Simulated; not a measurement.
# NiV2Se4, a composed functional: a self-consistent calculation at fixed positions

Program: an electronic-structure code (development build), plane waves with its own PAW datasets. The cell is strained, with displaced atoms. It was generated, and needn't be a real material.

## Input

Lengths are in Å, energies in eV and positions fractional. Keys for the starting density, mixing and convergence are left out.

```yaml
crystal:
  lattice:
    - [-0.005888, 3.51939, -0.069493]
    - [3.109851, -1.764956, 0.068303]
    - [0.179713, 0.232931, -12.04398]
  atoms:
    - { symbol: Ni, position: [0.004646, 0.008355, 0.998474] }
    - { symbol: V, position: [0.969942, 0.915784, 0.739142] }
    - { symbol: V, position: [0.054537, 0.08628, 0.253348] }
    - { symbol: Se, position: [0.349412, 0.685391, 0.639952] }
    - { symbol: Se, position: [0.667234, 0.328343, 0.365822] }
    - { symbol: Se, position: [0.333776, 0.69501, 0.109403] }
    - { symbol: Se, position: [0.668794, 0.331134, 0.88554] }
kpoints:
  mp_grid: { grid: [6, 6, 2], shift: [0.5, 0.5, 0.0] }
magnetization:
  spin_polarized: false
scf:
  occupations: { method: cold, width: 0.1156 }
  lower_state_search: "off"
hamiltonian:
  pseudopotentials: { kind: paw }
  xc: { exchange: r2scan, correlation: pbesol }
basis:
  ecutwfc: 500
```

## Result

- Free energy: -33630.5661 eV per cell, -4804.3666 eV per atom (its zero depends on the PAW datasets)
- Energy extrapolated to zero smearing: -33630.5587 eV per cell
- Valence electrons: 108
- k-points at the start of the run: 36
- Spin: not polarised

Electrons near each atom are the smooth valence density's integral over a sphere (radii in Å: Ni 1.38, V 1.40, Se 1.40). The spheres may overlap, only waves up to 11 Å⁻¹ are summed, and the values aren't ionic charges.

| Atom | Electrons |
|---|---|
| Ni 1 | 17.80 |
| V 2 | 12.36 |
| V 3 | 12.16 |
| Se 4 | 15.37 |
| Se 5 | 15.22 |
| Se 6 | 15.29 |
| Se 7 | 15.27 |

Long-wave Fourier components of the smooth valence density, as its integral over the cell times exp(-iG·r), in electrons:

| h k l | d, Å | Re | Im |
|---|---|---|---|
| 0 0 1 | 12.038 | 19.9 | 0.88 |
| 0 0 2 | 6.019 | -5.60 | -0.42 |
| 0 0 3 | 4.013 | 26.4 | -1.20 |
| 0 1 0 | 3.107 | 9.53 | 0.38 |
| 1 -1 0 | 3.066 | 5.48 | -1.70 |
| 1 0 0 | 3.056 | 7.03 | -0.94 |
| 0 1 1 | 3.011 | 1.56 | -0.59 |
| 0 0 4 | 3.010 | -11.5 | 2.27 |
| 0 1 -1 | 3.005 | 23.0 | 0.32 |
| 1 -1 1 | 2.994 | 12.3 | 0.61 |
| 1 0 1 | 2.988 | 9.59 | -1.67 |
| 1 -1 -1 | 2.949 | 8.84 | -0.36 |
| 1 0 -1 | 2.937 | 14.9 | -0.78 |
| 1 -1 2 | 2.768 | 31.3 | 1.61 |

This state isn't known to be the ground state.
